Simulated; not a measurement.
# Au2La2Mg4, a composed functional: a self-consistent calculation at fixed positions

Program: an electronic-structure code (development build), plane waves with its own PAW datasets. The cell is strained, with displaced atoms. It was generated, and needn't be a real material.

## Input

Lengths are in Å, energies in eV and positions fractional. Keys for the starting density, mixing and convergence are left out.

```yaml
crystal:
  lattice:
    - [4.543203, 0.103198, 0.122592]
    - [2.150406, -5.223749, -0.010778]
    - [-0.219609, -0.109938, -8.498007]
  atoms:
    - { symbol: Au, position: [0.796997, 0.434893, 0.739453] }
    - { symbol: Au, position: [0.242821, 0.565358, 0.23556] }
    - { symbol: La, position: [0.063984, 0.902592, 0.729143] }
    - { symbol: La, position: [0.981947, 0.105599, 0.22736] }
    - { symbol: Mg, position: [0.377472, 0.312549, 0.967524] }
    - { symbol: Mg, position: [0.643818, 0.691442, 0.471438] }
    - { symbol: Mg, position: [0.623699, 0.72512, 0.056525] }
    - { symbol: Mg, position: [0.340882, 0.277379, 0.577387] }
kpoints:
  mp_grid: { grid: [3, 2, 1], shift: [0, 0, 0] }
magnetization:
  spin_polarized: false
scf:
  occupations: { method: fermi_dirac }
hamiltonian:
  pseudopotentials: { kind: paw }
  xc: { preset: r2scan0, exx: 0.379 }
basis:
  ecutwfc: 500
```

## Result

The hybrid ran on the mesh above. Its free energy and density were then corrected to a 4×4×2 mesh, by adding the change that an r2SCAN run showed between the two meshes.

- Free energy: -46555.1610 eV per cell, -5819.3951 eV per atom (its zero depends on the PAW datasets)
- Valence electrons: 100
- k-points at the start of the run: 4
- Spin: not polarised

Electrons near each atom are the smooth valence density's integral over a sphere (radii in Å: Au 1.40, La 1.40, Mg 1.40). The spheres may overlap, only waves up to 11 Å⁻¹ are summed, and the values aren't ionic charges.

| Atom | Electrons |
|---|---|
| Au 1 | 18.00 |
| Au 2 | 17.97 |
| La 3 | 8.14 |
| La 4 | 8.12 |
| Mg 5 | 8.95 |
| Mg 6 | 8.94 |
| Mg 7 | 8.92 |
| Mg 8 | 8.95 |

Long-wave Fourier components of the smooth valence density, as its integral over the cell times exp(-iG·r), in electrons:

| h k l | d, Å | Re | Im |
|---|---|---|---|
| 0 0 1 | 8.487 | 1.00 | 1.41 |
| 0 1 0 | 5.270 | -26.8 | -0.19 |
| 0 1 1 | 4.528 | 13.6 | -0.53 |
| 0 1 -1 | 4.428 | -14.4 | -0.23 |
| 0 0 2 | 4.244 | -15.4 | -14.0 |
| 1 0 0 | 4.235 | -4.26 | -2.79 |
| 1 1 0 | 4.100 | 0.14 | -3.29 |
| 1 0 -1 | 3.881 | 15.2 | -5.02 |
| 1 1 -1 | 3.747 | -13.2 | 8.32 |
| 1 0 1 | 3.704 | -19.4 | 0.53 |
| 1 1 1 | 3.639 | 17.4 | 0.98 |
| 0 1 2 | 3.346 | 8.59 | 3.24 |
| 0 1 -2 | 3.266 | 10.1 | 0.34 |
| 1 0 -2 | 3.089 | -23.8 | 2.29 |

This state isn't known to be the ground state.
